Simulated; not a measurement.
# Sn3NiAu, PBE: a self-consistent calculation at fixed positions

Program: an electronic-structure code (development build), plane waves with its own PAW datasets. The cell is a known structure type with other elements put in, then strained and with its atoms displaced. It was generated, and needn't be a real material.

## Input

Lengths are in Å, energies in eV and positions fractional. Keys for the starting density, mixing and convergence are left out.

```yaml
crystal:
  lattice:
    - [0.067553, 4.543739, -0.048474]
    - [4.558267, 0.067553, 0.012737]
    - [2.298292, 2.361279, -5.178637]
  atoms:
    - { symbol: Sn, position: [0.720619, 0.253173, 0.52252] }
    - { symbol: Sn, position: [0.268635, 0.72426, 0.502202] }
    - { symbol: Sn, position: [0.498047, 0.456911, 0.123356] }
    - { symbol: Ni, position: [0.688461, 0.673016, 0.665501] }
    - { symbol: Au, position: [0.983346, 0.024791, 0.978744] }
kpoints:
  mp_grid: { grid: [5, 4, 4], shift: [0.0, 0.5, 0.5] }
magnetization:
  spin_polarized: false
scf:
  occupations: { method: fermi_dirac }
  lower_state_search: "off"
hamiltonian:
  pseudopotentials: { kind: paw }
  xc: pbe
basis:
  ecutwfc: 420
```

## Result

- Free energy: -37060.3477 eV per cell, -7412.0695 eV per atom (its zero depends on the PAW datasets)
- Energy extrapolated to zero smearing: -37060.3116 eV per cell
- Valence electrons: 79
- k-points at the start of the run: 40
- Spin: not polarised

Electrons near each atom are the smooth valence density's integral over a sphere (radii in Å: Sn 1.40, Ni 1.38, Au 1.40). The spheres may overlap, only waves up to 11 Å⁻¹ are summed, and the values aren't ionic charges.

| Atom | Electrons |
|---|---|
| Sn 1 | 12.39 |
| Sn 2 | 12.38 |
| Sn 3 | 12.32 |
| Ni 4 | 18.14 |
| Au 5 | 17.70 |

Long-wave Fourier components of the smooth valence density, as its integral over the cell times exp(-iG·r), in electrons:

| h k l | d, Å | Re | Im |
|---|---|---|---|
| 0 0 1 | 5.160 | -6.76 | 10.0 |
| 1 0 1 | 4.190 | -0.78 | -1.87 |
| 0 1 0 | 4.178 | -4.41 | 8.58 |
| 0 1 1 | 4.159 | 0.68 | -8.56 |
| 1 0 0 | 4.124 | -4.52 | 15.6 |
| 1 1 1 | 3.266 | 16.8 | -5.94 |
| 1 -1 0 | 3.170 | 17.5 | 0.26 |
| 1 1 2 | 2.773 | 23.3 | 6.64 |
| 1 0 2 | 2.771 | 22.6 | 9.93 |
| 0 1 -1 | 2.753 | 20.1 | -10.2 |
| 1 1 0 | 2.746 | 24.5 | -6.83 |
| 0 1 2 | 2.737 | 18.3 | 8.28 |
| 1 -1 1 | 2.724 | 22.7 | 7.83 |
| 1 0 -1 | 2.714 | 21.4 | -7.11 |

This state isn't known to be the ground state.
